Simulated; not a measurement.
# La2GeMgO6, a composed functional: a self-consistent calculation at fixed positions

Program: an electronic-structure code (development build), plane waves with its own PAW datasets. The cell is a slab in vacuum. It was generated, and needn't be a real material.

## Input

Lengths are in Å, energies in eV and positions fractional. Keys for the starting density, mixing and convergence are left out.

```yaml
crystal:
  lattice:
    - [7.642231, 0.0, 0.0]
    - [-0.044167, 5.3824, 0.0]
    - [0.0, 0.0, 19.42588744]
  atoms:
    - { symbol: La, position: [0.713486, 0.549702, 0.44091641] }
    - { symbol: Ge, position: [0.975708, 0.549704, 0.56243955] }
    - { symbol: Mg, position: [0.996621, 0.024574, 0.43756045] }
    - { symbol: O, position: [0.996576, 0.713221, 0.5024212] }
    - { symbol: O, position: [0.445589, 0.28785, 0.48812964] }
    - { symbol: O, position: [0.723368, 0.0052, 0.45370337] }
    - { symbol: O, position: [0.991816, 0.263723, 0.51460119] }
    - { symbol: O, position: [0.75744, 0.52258, 0.55390298] }
    - { symbol: O, position: [0.422822, 0.812615, 0.50251363] }
    - { symbol: La, position: [0.235853, 0.519521, 0.44076093] }
kpoints:
  mp_grid: { grid: [3, 4, 1], shift: [0.0, 0.0, 0.0] }
magnetization:
  spin_polarized: false
scf:
  occupations: { method: fermi_dirac }
  lower_state_search: "off"
hamiltonian:
  pseudopotentials: { kind: paw }
  xc: { exchange: { slater: 0.55, b88: 0.45 }, correlation: lda }
efield:
  axis: 3
  dipole_correction: true
basis:
  ecutwfc: 420
```

## Result

- Free energy: -21961.7887 eV per cell, -2196.1789 eV per atom (its zero depends on the PAW datasets)
- Energy extrapolated to zero smearing: -21961.6770 eV per cell
- Valence electrons: 82
- k-points at the start of the run: 7
- Spin: not polarised

Electrons near each atom are the smooth valence density's integral over a sphere (radii in Å: La 1.40, Ge 1.40, Mg 1.40, O 0.95). The spheres may overlap, only waves up to 11 Å⁻¹ are summed, and the values aren't ionic charges.

| Atom | Electrons |
|---|---|
| La 1 | 8.22 |
| Ge 2 | 15.79 |
| Mg 3 | 9.28 |
| O 4 | 6.10 |
| O 5 | 5.40 |
| O 6 | 5.44 |
| O 7 | 5.66 |
| O 8 | 5.73 |
| O 9 | 5.29 |
| La 10 | 8.36 |

Long-wave Fourier components of the smooth valence density, as its integral over the cell times exp(-iG·r), in electrons:

| h k l | d, Å | Re | Im |
|---|---|---|---|
| 0 0 1 | 19.426 | -77.1 | -5.44 |
| 0 0 2 | 9.713 | 63.7 | 9.19 |
| 1 0 0 | 7.642 | 20.7 | 9.47 |
| 1 0 1 | 7.112 | -20.1 | -5.77 |
| 1 0 -1 | 7.112 | -17.8 | -11.5 |
| 0 0 3 | 6.475 | -45.3 | -10.5 |
| 1 0 2 | 6.006 | 16.2 | 0.94 |
| 1 0 -2 | 6.006 | 12.2 | 11.8 |
| 0 1 0 | 5.382 | -18.1 | 5.63 |
| 0 1 1 | 5.187 | 15.4 | -11.0 |
| 0 1 -1 | 5.187 | 17.7 | 0.65 |
| 1 0 3 | 4.940 | -10.2 | 4.23 |
| 1 0 -3 | 4.940 | -5.17 | -10.4 |
| 0 0 4 | 4.856 | 26.0 | 9.61 |

This state isn't known to be the ground state.
